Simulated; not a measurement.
# Si4Re4La2, r2SCAN: a self-consistent calculation at fixed positions

Program: an electronic-structure code (development build), plane waves with its own PAW datasets. The cell is a crystal's, with a point defect. It was generated, and needn't be a real material.

## Input

Lengths are in Å, energies in eV and positions fractional. Keys for the starting density, mixing and convergence are left out.

```yaml
crystal:
  lattice:
    - [-0.143349, 4.225745, 0.000221]
    - [4.312485, -0.146483, -0.053549]
    - [2.21755, 2.03907, -10.826481]
  atoms:
    - { symbol: Si, position: [0.597181, 0.356336, 0.282671] }
    - { symbol: Si, position: [0.381029, 0.608887, 0.719909] }
    - { symbol: Re, position: [0.996377, 0.735811, 0.555928] }
    - { symbol: Re, position: [0.04849, 0.296409, 0.421859] }
    - { symbol: Re, position: [0.46855, 0.189788, 0.563841] }
    - { symbol: Si, position: [0.536187, 0.796862, 0.421008] }
    - { symbol: La, position: [0.169647, 0.913632, 0.168202] }
    - { symbol: La, position: [0.847039, 0.094976, 0.830343] }
    - { symbol: Re, position: [0.758901, 0.458988, 0.060049] }
    - { symbol: Si, position: [0.317794, 0.523691, 0.939785] }
kpoints:
  mp_grid: { grid: [4, 4, 2], shift: [0.0, 0.0, 0.5] }
magnetization:
  spin_polarized: false
scf:
  occupations: { method: fermi_dirac, width: 0.0593 }
  lower_state_search: "off"
hamiltonian:
  pseudopotentials: { kind: paw }
  xc: r2scan
basis:
  ecutwfc: 500
```

## Result

- Free energy: -58609.7081 eV per cell, -5860.9708 eV per atom (its zero depends on the PAW datasets)
- Energy extrapolated to zero smearing: -58609.6531 eV per cell
- Valence electrons: 98
- k-points at the start of the run: 16
- Spin: not polarised

Electrons near each atom are the smooth valence density's integral over a sphere (radii in Å: Si 1.40, Re 1.40, La 1.40). The spheres may overlap, only waves up to 11 Å⁻¹ are summed, and the values aren't ionic charges.

| Atom | Electrons |
|---|---|
| Si 1 | 3.67 |
| Si 2 | 3.46 |
| Re 3 | 13.75 |
| Re 4 | 13.83 |
| Re 5 | 13.70 |
| Si 6 | 3.60 |
| La 7 | 8.24 |
| La 8 | 8.20 |
| Re 9 | 13.76 |
| Si 10 | 3.62 |

Long-wave Fourier components of the smooth valence density, as its integral over the cell times exp(-iG·r), in electrons:

| h k l | d, Å | Re | Im |
|---|---|---|---|
| 0 0 1 | 10.797 | -17.2 | -1.84 |
| 0 0 2 | 5.399 | 24.1 | -11.0 |
| 0 1 1 | 4.241 | -8.65 | 9.34 |
| 0 1 0 | 4.201 | -4.58 | -10.8 |
| 1 0 1 | 4.141 | -6.62 | 8.21 |
| 1 0 0 | 4.139 | 11.6 | 3.76 |
| 0 1 2 | 3.735 | 0.02 | -3.30 |
| 0 1 -1 | 3.655 | -4.31 | -0.74 |
| 1 0 2 | 3.641 | 4.83 | 10.2 |
| 1 0 -1 | 3.638 | -2.02 | 15.5 |
| 0 0 3 | 3.599 | -13.2 | -1.27 |
| 1 -1 0 | 3.120 | -4.30 | -14.3 |
| 0 1 3 | 3.087 | -20.4 | 9.35 |
| 1 0 3 | 3.019 | -0.37 | -4.13 |

This state isn't known to be the ground state.
